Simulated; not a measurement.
# B2GdCu2, PBE: a self-consistent calculation at fixed positions

Program: an electronic-structure code (development build), plane waves with its own PAW datasets. The cell is a known structure type with other elements put in, then strained and with its atoms displaced. It was generated, and needn't be a real material.

## Input

Lengths are in Å, energies in eV and positions fractional. Keys for the starting density, mixing and convergence are left out.

```yaml
crystal:
  lattice:
    - [0.002593, 3.76502, 0.000226]
    - [3.736332, 0.002593, -0.002931]
    - [1.873121, 1.883524, -4.663075]
  atoms:
    - { symbol: B, position: [0.41985, 0.360944, 0.224173] }
    - { symbol: B, position: [0.6326, 0.630329, 0.792272] }
    - { symbol: Gd, position: [0.035094, 0.990281, 0.020788] }
    - { symbol: Cu, position: [0.81862, 0.226249, 0.469622] }
    - { symbol: Cu, position: [0.249844, 0.745519, 0.539212] }
kpoints:
  mp_grid: { grid: [5, 5, 4], shift: [0.0, 0.5, 0.5] }
magnetization:
  spin_polarized: false
scf:
  occupations: { method: fermi_dirac }
  lower_state_search: "off"
hamiltonian:
  pseudopotentials: { kind: paw }
  xc: pbe
basis:
  ecutwfc: 420
```

## Result

- Free energy: -22887.4955 eV per cell, -4577.4991 eV per atom (its zero depends on the PAW datasets)
- Energy extrapolated to zero smearing: -22887.1000 eV per cell
- Valence electrons: 62
- k-points at the start of the run: 50
- Spin: not polarised

Electrons near each atom are the smooth valence density's integral over a sphere (radii in Å: B 1.15, Gd 1.40, Cu 1.40). The spheres may overlap, only waves up to 11 Å⁻¹ are summed, and the values aren't ionic charges.

| Atom | Electrons |
|---|---|
| B 1 | 2.65 |
| B 2 | 2.61 |
| Gd 3 | 15.95 |
| Cu 4 | 18.90 |
| Cu 5 | 18.85 |

Long-wave Fourier components of the smooth valence density, as its integral over the cell times exp(-iG·r), in electrons:

| h k l | d, Å | Re | Im |
|---|---|---|---|
| 0 0 1 | 4.662 | -18.0 | -0.97 |
| 1 0 0 | 3.491 | 15.4 | -3.59 |
| 1 0 1 | 3.491 | 8.63 | -3.54 |
| 0 1 1 | 3.470 | 0.28 | -1.27 |
| 0 1 0 | 3.466 | 11.4 | 0.82 |
| 1 1 1 | 2.654 | -16.0 | 1.13 |
| 1 -1 0 | 2.650 | -14.1 | 4.88 |
| 1 0 -1 | 2.397 | -1.62 | 1.20 |
| 1 0 2 | 2.397 | 2.69 | -2.56 |
| 0 1 2 | 2.391 | 20.9 | -1.28 |
| 0 1 -1 | 2.388 | 13.2 | 2.13 |
| 0 0 2 | 2.331 | 29.3 | -3.22 |
| 1 1 2 | 2.307 | 31.6 | -7.76 |
| 1 1 0 | 2.305 | 32.6 | -4.40 |

This state isn't known to be the ground state.
